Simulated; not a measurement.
# PdS, PBE +U with spin-orbit coupling: a self-consistent calculation at fixed positions

Program: an electronic-structure code (development build), plane waves with its own PAW datasets. The cell is a known structure type with other elements put in, at an estimated volume. It was generated, and needn't be a real material.

## Input

Lengths are in Å, energies in eV and positions fractional. Keys for the starting density, mixing and convergence are left out.

```yaml
crystal:
  lattice:
    - [0.0, 2.7025273, 2.7025273]
    - [2.7025273, 0.0, 2.7025273]
    - [2.7025273, 2.7025273, 0.0]
  atoms:
    - { symbol: Pd, position: [0.0, 0.0, 0.0] }
    - { symbol: S, position: [0.5, 0.5, 0.5] }
kpoints:
  mp_grid: { grid: [6, 6, 6], shift: [0.0, 0.0, 0.0] }
magnetization:
  noncollinear: true
  spin_orbit: true
scf:
  occupations: { method: gaussian, width: 0.0347 }
hamiltonian:
  pseudopotentials: { kind: paw_fr }
  xc: pbe
  hubbard:
    projectors: all-electron-ortho-atomic
    sites: [{ species: Pd, l: d, u_eff: 3.13 }]
basis:
  ecutwfc: 420
```

## Result

- Free energy: -7875.7746 eV per cell, -3937.8873 eV per atom (its zero depends on the PAW datasets)
- Energy extrapolated to zero smearing: -7875.7736 eV per cell
- Valence electrons: 24
- k-points at the start of the run: 16
- Spin: spinor wavefunctions, with every site's spin moment under 0.01 μB

Electrons near each atom are the smooth valence density's integral over a sphere (radii in Å: Pd 1.40, S 1.32). The spheres may overlap, only waves up to 11 Å⁻¹ are summed, and the values aren't ionic charges.

| Atom | Electrons |
|---|---|
| Pd 1 | 17.01 |
| S 2 | 5.07 |

Eigenvalues of the Hubbard occupation matrices (spin and orbital together):

- Pd 1 4d: 0.81 0.81 0.81 0.81 0.99 0.99 0.99 0.99 0.99 0.99

Long-wave Fourier components of the smooth valence density, as its integral over the cell times exp(-iG·r), in electrons:

| h k l | d, Å | Re | Im |
|---|---|---|---|
| 0 0 1 | 3.121 | 9.28 | 0.00 |
| 0 1 0 | 3.121 | 9.28 | 0.00 |
| 1 0 0 | 3.121 | 9.28 | 0.00 |
| 1 1 1 | 3.121 | 9.28 | 0.00 |
| 0 1 1 | 2.703 | 12.7 | 0.00 |
| 1 0 1 | 2.703 | 12.7 | 0.00 |
| 1 1 0 | 2.703 | 12.7 | 0.00 |
| 1 2 1 | 1.911 | 7.56 | 0.00 |
| 2 1 1 | 1.911 | 7.56 | 0.00 |
| 0 1 -1 | 1.911 | 7.56 | 0.00 |
| 1 0 -1 | 1.911 | 7.56 | 0.00 |
| 1 1 2 | 1.911 | 7.56 | 0.00 |
| 1 -1 0 | 1.911 | 7.56 | 0.00 |
| 0 1 2 | 1.630 | 4.99 | 0.00 |

This state isn't known to be the ground state.
